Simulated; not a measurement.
# Zn2Te2N4H8, a composed functional: a self-consistent calculation at fixed positions

Program: an electronic-structure code (development build), plane waves with its own PAW datasets. The cell is a slab in vacuum. It was generated, and needn't be a real material.

## Input

Lengths are in Å, energies in eV and positions fractional. Keys for the starting density, mixing and convergence are left out.

```yaml
crystal:
  lattice:
    - [4.167576, 0.0, 0.0]
    - [0.006985, 6.859606, 0.0]
    - [0.0, 0.0, 22.77252971]
  atoms:
    - { symbol: Zn, position: [0.701093, 0.961585, 0.42718268] }
    - { symbol: Zn, position: [0.178484, 0.455387, 0.39558079] }
    - { symbol: Te, position: [0.703595, 0.334738, 0.45151848] }
    - { symbol: Te, position: [0.181553, 0.828337, 0.37325673] }
    - { symbol: "N", position: [0.693015, 0.838356, 0.50768891] }
    - { symbol: "N", position: [0.94074, 0.350897, 0.62405015] }
    - { symbol: H, position: [0.682609, 0.686918, 0.50707163] }
    - { symbol: H, position: [0.965446, 0.199327, 0.62674327] }
    - { symbol: H, position: [0.905009, 0.871248, 0.52925194] }
    - { symbol: H, position: [0.739993, 0.379653, 0.60284989] }
    - { symbol: "N", position: [0.441807, 0.901252, 0.54610325] }
    - { symbol: "N", position: [0.190017, 0.409814, 0.58672599] }
    - { symbol: H, position: [0.446281, 0.05317, 0.54146309] }
    - { symbol: H, position: [0.199099, 0.542881, 0.59271769] }
    - { symbol: H, position: [0.563614, 0.892108, 0.5842071] }
    - { symbol: H, position: [0.078765, 0.392922, 0.55143972] }
kpoints:
  mp_grid: { grid: [4, 3, 1], shift: [0.5, 0.0, 0.0] }
magnetization:
  spin_polarized: false
scf:
  occupations: { method: fermi_dirac }
  lower_state_search: "off"
hamiltonian:
  pseudopotentials: { kind: paw }
  xc:
    exchange: { pbe: { weight: 1.0, kappa: 0.65, mu: 0.2756 } }
    correlation: lda
efield:
  axis: 3
  dipole_correction: true
  amplitude: 0.256
basis:
  ecutwfc: 420
```

## Result

- Free energy: -22615.1011 eV per cell, -1413.4438 eV per atom (its zero depends on the PAW datasets)
- Energy extrapolated to zero smearing: -22615.1011 eV per cell
- Valence electrons: 84
- k-points at the start of the run: 6
- Spin: not polarised

Electrons near each atom are the smooth valence density's integral over a sphere (radii in Å: Zn 1.40, Te 1.40, N 1.02, H 0.66). The spheres may overlap, only waves up to 11 Å⁻¹ are summed, and the values aren't ionic charges.

| Atom | Electrons |
|---|---|
| Zn 1 | 11.48 |
| Zn 2 | 11.20 |
| Te 3 | 14.29 |
| Te 4 | 14.26 |
| N 5 | 5.54 |
| N 6 | 5.57 |
| H 7 | 0.93 |
| H 8 | 0.93 |
| H 9 | 0.95 |
| H 10 | 1.05 |
| N 11 | 5.49 |
| N 12 | 5.76 |
| H 13 | 0.93 |
| H 14 | 1.18 |
| H 15 | 1.01 |
| H 16 | 1.17 |

Long-wave Fourier components of the smooth valence density, as its integral over the cell times exp(-iG·r), in electrons:

| h k l | d, Å | Re | Im |
|---|---|---|---|
| 0 0 1 | 22.773 | -70.7 | -17.8 |
| 0 0 2 | 11.386 | 37.8 | 27.3 |
| 0 0 3 | 7.591 | -1.82 | -25.3 |
| 0 1 0 | 6.860 | -1.07 | 0.16 |
| 0 1 1 | 6.568 | 8.69 | -3.05 |
| 0 1 -1 | 6.568 | -8.02 | 5.19 |
| 0 1 2 | 5.876 | -7.84 | 1.74 |
| 0 1 -2 | 5.876 | 11.3 | -8.64 |
| 0 0 4 | 5.693 | -22.1 | 15.1 |
| 0 1 3 | 5.089 | -2.71 | 1.83 |
| 0 1 -3 | 5.089 | -6.19 | 6.74 |
| 0 0 5 | 4.554 | 27.8 | -3.30 |
| 0 1 4 | 4.381 | 17.2 | -4.06 |
| 0 1 -4 | 4.381 | -3.88 | 0.31 |

This state isn't known to be the ground state.
